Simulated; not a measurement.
# Hf2Br8, a composed functional: a self-consistent calculation at fixed positions

Program: an electronic-structure code (development build), plane waves with its own PAW datasets. The cell is a known structure type with other elements put in, at an estimated volume. It was generated, and needn't be a real material.

## Input

Lengths are in Å, energies in eV and positions fractional. Keys for the starting density, mixing and convergence are left out.

```yaml
crystal:
  lattice:
    - [6.539496, 0.0, 0.0]
    - [0.0, 7.624761, 0.0]
    - [-2.091605, 0.0, 6.057277]
  atoms:
    - { symbol: Hf, position: [0.5, 0.33737, 0.25] }
    - { symbol: Hf, position: [0.5, 0.66263, 0.75] }
    - { symbol: Br, position: [0.2742, 0.6063, 0.0029] }
    - { symbol: Br, position: [0.7258, 0.6063, 0.4971] }
    - { symbol: Br, position: [0.7258, 0.3937, 0.9971] }
    - { symbol: Br, position: [0.2742, 0.3937, 0.5029] }
    - { symbol: Br, position: [0.2443, 0.1375, 0.0233] }
    - { symbol: Br, position: [0.7557, 0.1375, 0.4767] }
    - { symbol: Br, position: [0.7557, 0.8625, 0.9767] }
    - { symbol: Br, position: [0.2443, 0.8625, 0.5233] }
kpoints:
  mp_grid: { grid: [2, 1, 2], shift: [0, 0, 0] }
magnetization:
  spin_polarized: false
scf:
  occupations: { method: fermi_dirac }
hamiltonian:
  pseudopotentials: { kind: paw }
  xc: { preset: r2scan0, exx: 0.103 }
basis:
  ecutwfc: 500
```

## Result

The hybrid ran on the mesh above. Its free energy and density were then corrected to a 3×3×3 mesh, by adding the change that an r2SCAN run showed between the two meshes.

- Free energy: -53819.0382 eV per cell, -5381.9038 eV per atom (its zero depends on the PAW datasets)
- Valence electrons: 108
- k-points at the start of the run: 4
- Spin: not polarised

Electrons near each atom are the smooth valence density's integral over a sphere (radii in Å: Hf 1.40, Br 1.40). The spheres may overlap, only waves up to 11 Å⁻¹ are summed, and the values aren't ionic charges.

| Atom | Electrons |
|---|---|
| Hf 1 | 24.10 |
| Hf 2 | 24.10 |
| Br 3 | 6.22 |
| Br 4 | 6.22 |
| Br 5 | 6.22 |
| Br 6 | 6.22 |
| Br 7 | 6.21 |
| Br 8 | 6.21 |
| Br 9 | 6.21 |
| Br 10 | 6.21 |

Long-wave Fourier components of the smooth valence density, as the integral over the cell of the density times exp(-iG·r), in electrons:

| h k l | d, Å | Re | Im |
|---|---|---|---|
| 0 1 0 | 7.625 | -28.2 | 0.00 |
| 1 0 0 | 6.181 | -48.7 | 0.00 |
| 1 1 0 | 4.802 | 25.2 | 0.00 |
| 1 -1 0 | 4.802 | 25.2 | 0.00 |
| 0 1 1 | 4.743 | -38.5 | 0.00 |
| 0 1 -1 | 4.743 | 38.5 | 0.00 |
| 1 1 -1 | 4.336 | -38.0 | 0.00 |
| 1 -1 -1 | 4.336 | 38.0 | 0.00 |
| 0 2 0 | 3.812 | -16.9 | 0.00 |
| 1 1 1 | 3.370 | 29.4 | 0.00 |
| 1 -1 1 | 3.370 | -29.4 | 0.00 |
| 1 2 0 | 3.245 | 16.0 | 0.00 |
| 1 -2 0 | 3.245 | 16.0 | 0.00 |
| 0 2 1 | 3.227 | 30.0 | 0.00 |

This state isn't known to be the ground state.
